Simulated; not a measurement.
# Ag2C2K2, a composed functional: a self-consistent calculation at fixed positions

Program: an electronic-structure code (development build), plane waves with its own PAW datasets. The cell is a known structure type with other elements put in, at an estimated volume. It was generated, and needn't be a real material.

## Input

Lengths are in Å, energies in eV and positions fractional. Keys for the starting density, mixing and convergence are left out.

```yaml
crystal:
  lattice:
    - [4.119255, 0.0, 0.0]
    - [0.0, 4.119255, 0.0]
    - [0.0, 0.0, 6.917067]
  atoms:
    - { symbol: Ag, position: [0.0, 0.0, 0.0] }
    - { symbol: Ag, position: [0.5, 0.5, 0.0] }
    - { symbol: C, position: [0.0, 0.5, 0.2158] }
    - { symbol: C, position: [0.5, 0.0, 0.7842] }
    - { symbol: K, position: [0.0, 0.5, 0.6579] }
    - { symbol: K, position: [0.5, 0.0, 0.3421] }
kpoints:
  mp_grid: { grid: [3, 3, 2], shift: [0, 0, 0] }
magnetization:
  spin_polarized: false
scf:
  occupations: { method: gaussian, width: 0.0363 }
hamiltonian:
  pseudopotentials: { kind: paw }
  xc:
    exchange: pbe
    correlation: pbe
    exx: { coeff: 0.444, omega: 0.325 }
basis:
  ecutwfc: 420
```

## Result

The hybrid ran on the mesh above. Its free energy and density were then corrected to a 5×5×3 mesh, by adding the change that a PBE run showed between the two meshes.

- Free energy: -18762.3555 eV per cell, -3127.0593 eV per atom (its zero depends on the PAW datasets)
- Valence electrons: 64
- k-points at the start of the run: 6
- Spin: not polarised

Electrons near each atom are the smooth valence density's integral over a sphere (radii in Å: Ag 1.40, C 1.06, K 1.40). The spheres may overlap, only waves up to 11 Å⁻¹ are summed, and the values aren't ionic charges.

| Atom | Electrons |
|---|---|
| Ag 1 | 18.09 |
| Ag 2 | 18.09 |
| C 3 | 3.18 |
| C 4 | 3.18 |
| K 5 | 7.91 |
| K 6 | 7.91 |

Long-wave Fourier components of the smooth valence density, as its integral over the cell times exp(-iG·r), in electrons:

| h k l | d, Å | Re | Im |
|---|---|---|---|
| 0 0 1 | 6.917 | 28.0 | 0.00 |
| 0 1 1 | 3.539 | 0.00 | -4.35 |
| 0 1 -1 | 3.539 | 0.00 | 4.35 |
| 1 0 1 | 3.539 | 0.00 | 4.35 |
| 1 0 -1 | 3.539 | 0.00 | -4.35 |
| 0 0 2 | 3.458 | 18.1 | 0.00 |
| 1 1 0 | 2.913 | 10.6 | 0.00 |
| 1 -1 0 | 2.913 | 10.6 | 0.00 |
| 1 1 1 | 2.684 | 27.5 | 0.00 |
| 1 1 -1 | 2.684 | 27.5 | 0.00 |
| 1 -1 1 | 2.684 | 27.5 | 0.00 |
| 1 -1 -1 | 2.684 | 27.5 | 0.00 |
| 0 1 2 | 2.649 | 0.00 | 9.59 |
| 0 1 -2 | 2.649 | 0.00 | -9.59 |

This state isn't known to be the ground state.
